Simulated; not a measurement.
# FeGa8Ho2, a composed functional: a self-consistent calculation at fixed positions

Program: an electronic-structure code (development build), plane waves with its own PAW datasets. The cell is a known structure type with other elements put in, at an estimated volume. It was generated, and needn't be a real material.

## Input

Lengths are in Å, energies in eV and positions fractional. Keys for the starting density, mixing and convergence are left out.

```yaml
crystal:
  lattice:
    - [4.25447211, 0.0, 0.0]
    - [0.0, 4.25447211, 0.0]
    - [0.0, 0.0, 11.14122247]
  atoms:
    - { symbol: Fe, position: [0.0, 0.0, 0.0] }
    - { symbol: Ga, position: [0.0, 0.5, 0.1085] }
    - { symbol: Ga, position: [0.5, 0.0, 0.1085] }
    - { symbol: Ga, position: [0.0, 0.5, 0.8915] }
    - { symbol: Ga, position: [0.5, 0.0, 0.8915] }
    - { symbol: Ga, position: [0.5, 0.5, 0.283] }
    - { symbol: Ga, position: [0.5, 0.5, 0.717] }
    - { symbol: Ho, position: [0.0, 0.0, 0.315] }
    - { symbol: Ho, position: [0.0, 0.0, 0.685] }
    - { symbol: Ga, position: [0.0, 0.5, 0.5] }
    - { symbol: Ga, position: [0.5, 0.0, 0.5] }
kpoints:
  mp_grid: { grid: [4, 4, 2], shift: [0.5, 0.5, 0.0] }
magnetization:
  spin_polarized: false
scf:
  occupations: { method: fermi_dirac, width: 0.011 }
  lower_state_search: "off"
hamiltonian:
  pseudopotentials: { kind: paw }
  xc: { exchange: rpw86, correlation: lda }
basis:
  ecutwfc: 420
```

## Result

- Free energy: -58240.6636 eV per cell, -5294.6058 eV per atom (its zero depends on the PAW datasets)
- Energy extrapolated to zero smearing: -58240.6456 eV per cell
- Valence electrons: 162
- k-points at the start of the run: 6
- Spin: not polarised

Electrons near each atom are the smooth valence density's integral over a sphere (radii in Å: Fe 1.40, Ga 1.40, Ho 1.40). The spheres may overlap, only waves up to 11 Å⁻¹ are summed, and the values aren't ionic charges.

| Atom | Electrons |
|---|---|
| Fe 1 | 16.21 |
| Ga 2 | 12.24 |
| Ga 3 | 12.24 |
| Ga 4 | 12.24 |
| Ga 5 | 12.24 |
| Ga 6 | 12.04 |
| Ga 7 | 12.04 |
| Ho 8 | 19.05 |
| Ho 9 | 19.05 |
| Ga 10 | 12.01 |
| Ga 11 | 12.01 |

Long-wave Fourier components of the smooth valence density, as its integral over the cell times exp(-iG·r), in electrons:

| h k l | d, Å | Re | Im |
|---|---|---|---|
| 0 0 1 | 11.141 | 8.29 | 0.00 |
| 0 0 2 | 5.571 | 1.06 | 0.00 |
| 0 1 0 | 4.255 | 25.3 | 0.00 |
| 1 0 0 | 4.255 | 25.3 | 0.00 |
| 0 1 1 | 3.974 | 4.84 | 0.00 |
| 0 1 -1 | 3.974 | 4.84 | 0.00 |
| 1 0 1 | 3.974 | 4.84 | 0.00 |
| 1 0 -1 | 3.974 | 4.84 | 0.00 |
| 0 0 3 | 3.714 | 15.1 | 0.00 |
| 0 1 2 | 3.381 | 10.1 | 0.00 |
| 0 1 -2 | 3.381 | 10.1 | 0.00 |
| 1 0 2 | 3.381 | 10.1 | 0.00 |
| 1 0 -2 | 3.381 | 10.1 | 0.00 |
| 1 1 0 | 3.008 | 2.12 | 0.00 |

A later search on this cell and these settings reached a state 14 meV per atom lower, so the state above isn't the ground state.
